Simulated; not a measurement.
# KIn3Ga2S8Se, r2SCAN: a self-consistent calculation at fixed positions

Program: an electronic-structure code (development build), plane waves with its own PAW datasets. The cell is a crystal's, with a point defect. It was generated, and needn't be a real material.

## Input

Lengths are in Å, energies in eV and positions fractional. Keys for the starting density, mixing and convergence are left out.

```yaml
crystal:
  lattice:
    - [4.008219, 6.96758, -0.136334]
    - [-4.035137, 6.983121, -0.012949]
    - [-0.099362, -0.069408, 6.494645]
  atoms:
    - { symbol: K, position: [0.000876, 0.017022, 0.499376] }
    - { symbol: In, position: [0.467355, 0.55778, 0.987257] }
    - { symbol: In, position: [0.987596, 0.513495, 0.044076] }
    - { symbol: In, position: [0.514042, 0.992684, 0.985556] }
    - { symbol: Ga, position: [0.663994, 0.680638, 0.603] }
    - { symbol: Ga, position: [0.358549, 0.333435, 0.407893] }
    - { symbol: S, position: [0.659072, 0.683649, 0.192887] }
    - { symbol: S, position: [0.331852, 0.333999, 0.756835] }
    - { symbol: S, position: [0.82019, 0.366538, 0.749344] }
    - { symbol: S, position: [0.855117, 0.810887, 0.756628] }
    - { symbol: S, position: [0.352612, 0.808502, 0.781038] }
    - { symbol: S, position: [0.199946, 0.600408, 0.257622] }
    - { symbol: S, position: [0.612531, 0.206829, 0.239991] }
    - { symbol: S, position: [0.174477, 0.200932, 0.265319] }
    - { symbol: Se, position: [0.562545, 0.998747, 0.493936] }
kpoints:
  mp_grid: { grid: [3, 3, 3], shift: [0.0, 0.5, 0.5] }
magnetization:
  spin_polarized: false
scf:
  occupations: { method: fermi_dirac, width: 0.0565 }
  lower_state_search: "off"
hamiltonian:
  pseudopotentials: { kind: paw }
  xc: r2scan
basis:
  ecutwfc: 500
```

## Result

- Free energy: -38688.8677 eV per cell, -2579.2578 eV per atom (its zero depends on the PAW datasets)
- Energy extrapolated to zero smearing: -38688.8353 eV per cell
- Valence electrons: 138
- k-points at the start of the run: 14
- Spin: not polarised

Electrons near each atom are the smooth valence density's integral over a sphere (radii in Å: K 1.40, In 1.40, Ga 1.40, S 1.32, Se 1.40). The spheres may overlap, only waves up to 11 Å⁻¹ are summed, and the values aren't ionic charges.

| Atom | Electrons |
|---|---|
| K 1 | 7.88 |
| In 2 | 11.51 |
| In 3 | 11.33 |
| In 4 | 11.23 |
| Ga 5 | 12.04 |
| Ga 6 | 12.83 |
| S 7 | 5.40 |
| S 8 | 5.27 |
| S 9 | 5.23 |
| S 10 | 5.23 |
| S 11 | 5.49 |
| S 12 | 5.52 |
| S 13 | 5.45 |
| S 14 | 5.30 |
| Se 15 | 15.13 |

Long-wave Fourier components of the smooth valence density, as its integral over the cell times exp(-iG·r), in electrons:

| h k l | d, Å | Re | Im |
|---|---|---|---|
| 0 1 0 | 6.979 | -4.77 | 4.31 |
| 1 1 0 | 6.974 | -31.4 | 6.04 |
| 1 0 0 | 6.953 | -33.4 | 4.36 |
| 0 0 1 | 6.491 | -5.54 | -0.75 |
| 1 0 -1 | 4.835 | 15.6 | -2.92 |
| 1 1 -1 | 4.803 | -9.33 | -11.3 |
| 0 1 1 | 4.791 | -35.6 | 10.9 |
| 0 1 -1 | 4.716 | -7.05 | 4.43 |
| 1 1 1 | 4.702 | 16.9 | -4.77 |
| 1 0 1 | 4.659 | -7.84 | -6.16 |
| 1 2 0 | 4.032 | 7.86 | 3.45 |
| 1 -1 0 | 4.020 | 5.90 | 10.1 |
| 2 1 0 | 4.017 | 26.6 | -15.4 |
| 0 2 0 | 3.490 | 15.7 | -4.71 |

This state isn't known to be the ground state.
